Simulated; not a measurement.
# Pt2GeMgO6, PBE: a self-consistent calculation at fixed positions

Program: an electronic-structure code (development build), plane waves with its own PAW datasets. The cell is a known structure type with other elements put in, at an estimated volume. It was generated, and needn't be a real material.

## Input

Lengths are in Å, energies in eV and positions fractional. Keys for the starting density, mixing and convergence are left out.

```yaml
crystal:
  lattice:
    - [2.528389, 1.459765, 4.075851]
    - [-2.528389, 1.459765, 4.075851]
    - [0.0, -2.919529, 4.075851]
  atoms:
    - { symbol: Pt, position: [0.752, 0.752, 0.752] }
    - { symbol: Ge, position: [0.503, 0.503, 0.503] }
    - { symbol: Mg, position: [0.0, 0.0, 0.0] }
    - { symbol: O, position: [0.69, 0.255, 0.789] }
    - { symbol: O, position: [0.789, 0.69, 0.255] }
    - { symbol: O, position: [0.255, 0.789, 0.69] }
    - { symbol: O, position: [0.208, 0.324, 0.735] }
    - { symbol: O, position: [0.735, 0.208, 0.324] }
    - { symbol: O, position: [0.324, 0.735, 0.208] }
    - { symbol: Pt, position: [0.248, 0.248, 0.248] }
kpoints:
  mp_grid: { grid: [5, 5, 5], shift: [0.5, 0.5, 0.5] }
magnetization:
  spin_polarized: false
scf:
  occupations: { method: fermi_dirac }
  lower_state_search: "off"
hamiltonian:
  pseudopotentials: { kind: paw }
  xc: pbe
basis:
  ecutwfc: 420
```

## Result

- Free energy: -34655.5293 eV per cell, -3465.5529 eV per atom (its zero depends on the PAW datasets)
- Energy extrapolated to zero smearing: -34655.3670 eV per cell
- Valence electrons: 96
- k-points at the start of the run: 23
- Spin: not polarised

Electrons near each atom are the smooth valence density's integral over a sphere (radii in Å: Pt 1.40, Ge 1.40, Mg 1.40, O 0.95). The spheres may overlap, only waves up to 11 Å⁻¹ are summed, and the values aren't ionic charges.

| Atom | Electrons |
|---|---|
| Pt 1 | 16.69 |
| Ge 2 | 17.61 |
| Mg 3 | 11.21 |
| O 4 | 5.81 |
| O 5 | 5.81 |
| O 6 | 5.81 |
| O 7 | 5.80 |
| O 8 | 5.80 |
| O 9 | 5.80 |
| Pt 10 | 16.65 |

Long-wave Fourier components of the smooth valence density, as its integral over the cell times exp(-iG·r), in electrons:

| h k l | d, Å | Re | Im |
|---|---|---|---|
| 0 1 0 | 4.123 | -4.84 | 0.39 |
| 0 0 1 | 4.123 | -4.84 | 0.39 |
| 1 0 0 | 4.123 | -4.84 | 0.39 |
| 1 1 1 | 4.076 | -7.06 | 0.65 |
| 0 1 1 | 3.560 | 2.26 | 0.20 |
| 1 1 0 | 3.560 | 2.26 | 0.20 |
| 1 0 1 | 3.560 | 2.26 | 0.20 |
| 0 1 -1 | 2.528 | 24.8 | 0.67 |
| 1 0 -1 | 2.528 | 24.8 | -0.67 |
| 1 -1 0 | 2.528 | 24.8 | 0.67 |
| 1 2 1 | 2.507 | 26.3 | -0.15 |
| 1 1 2 | 2.507 | 26.3 | -0.15 |
| 2 1 1 | 2.507 | 26.3 | -0.15 |
| 1 1 -1 | 2.155 | -0.71 | -0.43 |

This state isn't known to be the ground state.
